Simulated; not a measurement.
# Na2Fe2F6, PBE: a self-consistent calculation at fixed positions

Program: an electronic-structure code (development build), plane waves with its own PAW datasets. The cell is strained, with displaced atoms. It was generated, and needn't be a real material.

## Input

Lengths are in Å, energies in eV and positions fractional. Keys for the starting density, mixing and convergence are left out.

```yaml
crystal:
  lattice:
    - [3.071715, 0.049273, -0.006611]
    - [1.455703, -4.972984, -0.031661]
    - [0.015714, -0.041435, -7.396611]
  atoms:
    - { symbol: Na, position: [0.748022, 0.503416, 0.753016] }
    - { symbol: Na, position: [0.23595, 0.4867, 0.241385] }
    - { symbol: Fe, position: [0.999139, 0.007683, 0.007548] }
    - { symbol: Fe, position: [0.00514, 0.012087, 0.493806] }
    - { symbol: F, position: [0.099289, 0.82318, 0.762347] }
    - { symbol: F, position: [0.933148, 0.177376, 0.253332] }
    - { symbol: F, position: [0.662184, 0.738209, 0.051331] }
    - { symbol: F, position: [0.392684, 0.228973, 0.558806] }
    - { symbol: F, position: [0.366232, 0.26567, 0.923359] }
    - { symbol: F, position: [0.648144, 0.766772, 0.428928] }
kpoints:
  mp_grid: { grid: [6, 4, 3], shift: [0.5, 0.0, 0.0] }
magnetization:
  spin_polarized: false
scf:
  occupations: { method: fermi_dirac }
  lower_state_search: "off"
hamiltonian:
  pseudopotentials: { kind: paw }
  xc: pbe
basis:
  ecutwfc: 420
```

## Result

- Free energy: -16786.4000 eV per cell, -1678.6400 eV per atom (its zero depends on the PAW datasets)
- Energy extrapolated to zero smearing: -16786.3466 eV per cell
- Valence electrons: 92
- k-points at the start of the run: 36
- Spin: not polarised

Electrons near each atom are the smooth valence density's integral over a sphere (radii in Å: Na 1.40, Fe 1.40, F 0.96). The spheres may overlap, only waves up to 11 Å⁻¹ are summed, and the values aren't ionic charges.

| Atom | Electrons |
|---|---|
| Na 1 | 8.43 |
| Na 2 | 8.46 |
| Fe 3 | 15.69 |
| Fe 4 | 16.04 |
| F 5 | 6.70 |
| F 6 | 6.75 |
| F 7 | 6.70 |
| F 8 | 6.74 |
| F 9 | 6.70 |
| F 10 | 6.71 |

Long-wave Fourier components of the smooth valence density, as its integral over the cell times exp(-iG·r), in electrons:

| h k l | d, Å | Re | Im |
|---|---|---|---|
| 0 0 1 | 7.396 | 1.02 | -0.74 |
| 0 1 0 | 4.995 | 18.2 | -2.13 |
| 0 1 1 | 4.162 | -4.99 | 0.17 |
| 0 1 -1 | 4.118 | -0.42 | 2.70 |
| 0 0 2 | 3.698 | 15.0 | 2.44 |
| 0 1 2 | 2.989 | 30.5 | 0.19 |
| 1 0 0 | 2.962 | 18.5 | 0.33 |
| 0 1 -2 | 2.956 | 31.8 | -0.80 |
| 1 1 0 | 2.909 | 13.4 | -0.91 |
| 1 0 1 | 2.751 | -0.28 | -3.08 |
| 1 0 -1 | 2.749 | 2.63 | 2.94 |
| 1 1 1 | 2.714 | 2.38 | 1.71 |
| 1 1 -1 | 2.700 | -1.06 | -0.25 |
| 0 2 0 | 2.498 | 7.24 | -1.77 |

This state isn't known to be the ground state.
